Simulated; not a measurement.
# Co3Sn3, a composed functional: a self-consistent calculation at fixed positions

Program: an electronic-structure code (development build), plane waves with its own PAW datasets. The cell is a known structure type with other elements put in, at an estimated volume. It was generated, and needn't be a real material.

## Input

Lengths are in Å, energies in eV and positions fractional. Keys for the starting density, mixing and convergence are left out.

```yaml
crystal:
  lattice:
    - [5.057409, 0.0, 0.0]
    - [0.0, 3.110747, 0.0]
    - [-1.895736, 0.0, 7.33027]
  atoms:
    - { symbol: Co, position: [0.263, 0.5, 0.336] }
    - { symbol: Co, position: [0.737, 0.5, 0.664] }
    - { symbol: Sn, position: [0.234, 0.0, 0.66] }
    - { symbol: Sn, position: [0.766, 0.0, 0.34] }
    - { symbol: Co, position: [0.5, 0.5, 0.0] }
    - { symbol: Sn, position: [0.0, 0.0, 0.0] }
kpoints:
  mp_grid: { grid: [2, 4, 2], shift: [0, 0, 0] }
magnetization:
  spin_polarized: false
scf:
  occupations: { method: gaussian, width: 0.0214 }
hamiltonian:
  pseudopotentials: { kind: paw }
  xc:
    exchange: pbe
    correlation: pbe
    exx: { coeff: 0.335, omega: 0.288 }
basis:
  ecutwfc: 420
```

## Result

The hybrid ran on the mesh above. Its free energy and density were then corrected to a 4×6×3 mesh, by adding the change that a PBE run showed between the two meshes.

- Free energy: -33453.5650 eV per cell, -5575.5942 eV per atom (its zero depends on the PAW datasets)
- Valence electrons: 93
- k-points at the start of the run: 12
- Spin: not polarised

Electrons near each atom are the smooth valence density's integral over a sphere (radii in Å: Co 1.39, Sn 1.40). The spheres may overlap, only waves up to 11 Å⁻¹ are summed, and the values aren't ionic charges.

| Atom | Electrons |
|---|---|
| Co 1 | 16.30 |
| Co 2 | 16.30 |
| Sn 3 | 12.12 |
| Sn 4 | 12.12 |
| Co 5 | 16.20 |
| Sn 6 | 12.12 |

Long-wave Fourier components of the smooth valence density, as its integral over the cell times exp(-iG·r), in electrons:

| h k l | d, Å | Re | Im |
|---|---|---|---|
| 0 0 1 | 7.330 | -1.39 | 0.00 |
| 1 0 0 | 4.896 | -4.29 | 0.00 |
| 1 0 -1 | 4.644 | 3.35 | 0.00 |
| 1 0 1 | 3.669 | -12.0 | 0.00 |
| 0 0 2 | 3.665 | 2.20 | 0.00 |
| 1 0 -2 | 3.366 | -11.6 | 0.00 |
| 0 1 0 | 3.111 | -13.5 | 0.00 |
| 0 1 1 | 2.864 | -0.13 | 0.00 |
| 0 1 -1 | 2.864 | -0.13 | 0.00 |
| 1 0 2 | 2.635 | 3.61 | 0.00 |
| 1 1 0 | 2.626 | 22.2 | 0.00 |
| 1 -1 0 | 2.626 | 22.2 | 0.00 |
| 1 1 -1 | 2.584 | -14.8 | 0.00 |
| 1 -1 -1 | 2.584 | -14.8 | 0.00 |

This state isn't known to be the ground state.
